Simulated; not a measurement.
# O7Al4Ca2, r2SCAN: a self-consistent calculation at fixed positions

Program: an electronic-structure code (development build), plane waves with its own PAW datasets. The cell is a crystal's, with a point defect. It was generated, and needn't be a real material.

## Input

Lengths are in Å, energies in eV and positions fractional. Keys for the starting density, mixing and convergence are left out.

```yaml
crystal:
  lattice:
    - [5.511847, 0.109957, -0.085118]
    - [0.074467, 3.730494, 0.006494]
    - [-1.484775, -0.015566, 7.259188]
  atoms:
    - { symbol: O, position: [0.340426, 0.750726, 0.944994] }
    - { symbol: O, position: [0.135292, 0.282103, 0.067987] }
    - { symbol: O, position: [0.884012, 0.780425, 0.93356] }
    - { symbol: Al, position: [0.328064, 0.20278, 0.887345] }
    - { symbol: Al, position: [0.689449, 0.826815, 0.130797] }
    - { symbol: Ca, position: [0.726594, 0.268587, 0.410064] }
    - { symbol: Ca, position: [0.311179, 0.72211, 0.569623] }
    - { symbol: O, position: [0.582, 0.270164, 0.711721] }
    - { symbol: O, position: [0.426545, 0.728801, 0.285225] }
    - { symbol: O, position: [0.077619, 0.307546, 0.671785] }
    - { symbol: O, position: [0.947115, 0.786511, 0.305328] }
    - { symbol: Al, position: [0.850737, 0.207238, 0.855964] }
    - { symbol: Al, position: [0.121462, 0.705364, 0.129456] }
kpoints:
  mp_grid: { grid: [4, 5, 3], shift: [0.0, 0.0, 0.5] }
magnetization:
  spin_polarized: false
scf:
  occupations: { method: fermi_dirac }
  lower_state_search: "off"
hamiltonian:
  pseudopotentials: { kind: paw }
  xc: r2scan
basis:
  ecutwfc: 500
```

## Result

- Free energy: -9801.4877 eV per cell, -753.9606 eV per atom (its zero depends on the PAW datasets)
- Energy extrapolated to zero smearing: -9801.4877 eV per cell
- Valence electrons: 74
- k-points at the start of the run: 31
- Spin: not polarised

Electrons near each atom are the smooth valence density's integral over a sphere (radii in Å: O 0.95, Al 1.40, Ca 1.40). The spheres may overlap, only waves up to 11 Å⁻¹ are summed, and the values aren't ionic charges.

| Atom | Electrons |
|---|---|
| O 1 | 5.89 |
| O 2 | 5.98 |
| O 3 | 6.00 |
| Al 4 | 3.56 |
| Al 5 | 3.33 |
| Ca 6 | 8.59 |
| Ca 7 | 8.57 |
| O 8 | 5.86 |
| O 9 | 5.79 |
| O 10 | 5.76 |
| O 11 | 5.91 |
| Al 12 | 4.29 |
| Al 13 | 5.06 |

Long-wave Fourier components of the smooth valence density, as its integral over the cell times exp(-iG·r), in electrons:

| h k l | d, Å | Re | Im |
|---|---|---|---|
| 0 0 1 | 7.235 | -0.43 | 0.42 |
| 1 0 0 | 5.380 | 1.73 | -4.88 |
| 1 0 -1 | 4.846 | 1.63 | -2.19 |
| 1 0 1 | 3.931 | 9.55 | -5.65 |
| 0 1 0 | 3.728 | -3.20 | 4.93 |
| 0 0 2 | 3.618 | 1.56 | 2.63 |
| 1 0 -2 | 3.356 | 15.3 | -3.65 |
| 0 1 1 | 3.320 | 10.8 | 3.00 |
| 0 1 -1 | 3.308 | -5.40 | 6.36 |
| 1 1 0 | 3.123 | 10.4 | 0.20 |
| 1 -1 0 | 3.009 | -8.27 | 5.71 |
| 1 1 -1 | 3.003 | -10.6 | 1.37 |
| 1 -1 -1 | 2.909 | 9.96 | 2.83 |
| 1 1 1 | 2.748 | -11.7 | -0.60 |

This state isn't known to be the ground state.
